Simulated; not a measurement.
# Ba4Te3, a composed functional: a self-consistent calculation at fixed positions

Program: an electronic-structure code (development build), plane waves with its own PAW datasets. The cell is a crystal's, with a point defect. It was generated, and needn't be a real material.

## Input

Lengths are in Å, energies in eV and positions fractional. Keys for the starting density, mixing and convergence are left out.

```yaml
crystal:
  lattice:
    - [-6.902822, 0.001053, -0.005731]
    - [0.005731, -0.010571, 6.913477]
    - [3.447493, 6.941335, -3.464444]
  atoms:
    - { symbol: Ba, position: [0.041905, 0.984144, 0.993579] }
    - { symbol: Ba, position: [0.551693, 0.488019, 0.988746] }
    - { symbol: Ba, position: [0.776757, 0.211931, 0.501484] }
    - { symbol: Ba, position: [0.235174, 0.745495, 0.452717] }
    - { symbol: Te, position: [0.73538, 0.786409, 0.49902] }
    - { symbol: Te, position: [0.234937, 0.231614, 0.495247] }
    - { symbol: Te, position: [0.961776, 0.533471, 0.973569] }
kpoints:
  mp_grid: { grid: [3, 3, 3], shift: [0.0, 0.0, 0.5] }
magnetization:
  spin_polarized: false
scf:
  occupations: { method: methfessel_paxton, width: 0.0116 }
  lower_state_search: "off"
hamiltonian:
  pseudopotentials: { kind: paw }
  xc: { exchange: r2scan, correlation: pbe }
basis:
  ecutwfc: 500
```

## Result

- Free energy: -44849.6229 eV per cell, -6407.0890 eV per atom (its zero depends on the PAW datasets)
- Energy extrapolated to zero smearing: -44849.6228 eV per cell
- Valence electrons: 88
- k-points at the start of the run: 14
- Spin: not polarised

Electrons near each atom are the smooth valence density's integral over a sphere (radii in Å: Ba 1.40, Te 1.40). The spheres may overlap, only waves up to 11 Å⁻¹ are summed, and the values aren't ionic charges.

| Atom | Electrons |
|---|---|
| Ba 1 | 7.35 |
| Ba 2 | 7.39 |
| Ba 3 | 7.41 |
| Ba 4 | 7.36 |
| Te 5 | 14.28 |
| Te 6 | 14.25 |
| Te 7 | 14.34 |

Long-wave Fourier components of the smooth valence density, as its integral over the cell times exp(-iG·r), in electrons:

| h k l | d, Å | Re | Im |
|---|---|---|---|
| 0 0 1 | 6.937 | -14.2 | 0.54 |
| 0 1 -1 | 6.195 | -21.1 | 6.00 |
| 1 0 0 | 6.181 | 15.5 | 3.80 |
| 0 1 0 | 6.180 | -7.17 | 3.03 |
| 1 0 -1 | 6.179 | 14.6 | 1.67 |
| 1 -1 0 | 4.889 | 13.0 | -4.40 |
| 1 1 -1 | 4.881 | 12.2 | -0.33 |
| 1 -1 1 | 4.000 | -13.3 | -14.2 |
| 1 1 -2 | 3.995 | -15.1 | -1.57 |
| 1 -1 -1 | 3.992 | -15.2 | -13.8 |
| 1 1 0 | 3.988 | -14.7 | -2.29 |
| 0 1 -2 | 3.849 | -2.34 | 5.38 |
| 1 0 1 | 3.842 | 7.30 | 4.33 |
| 1 0 -2 | 3.841 | 9.29 | 0.11 |

This state isn't known to be the ground state.
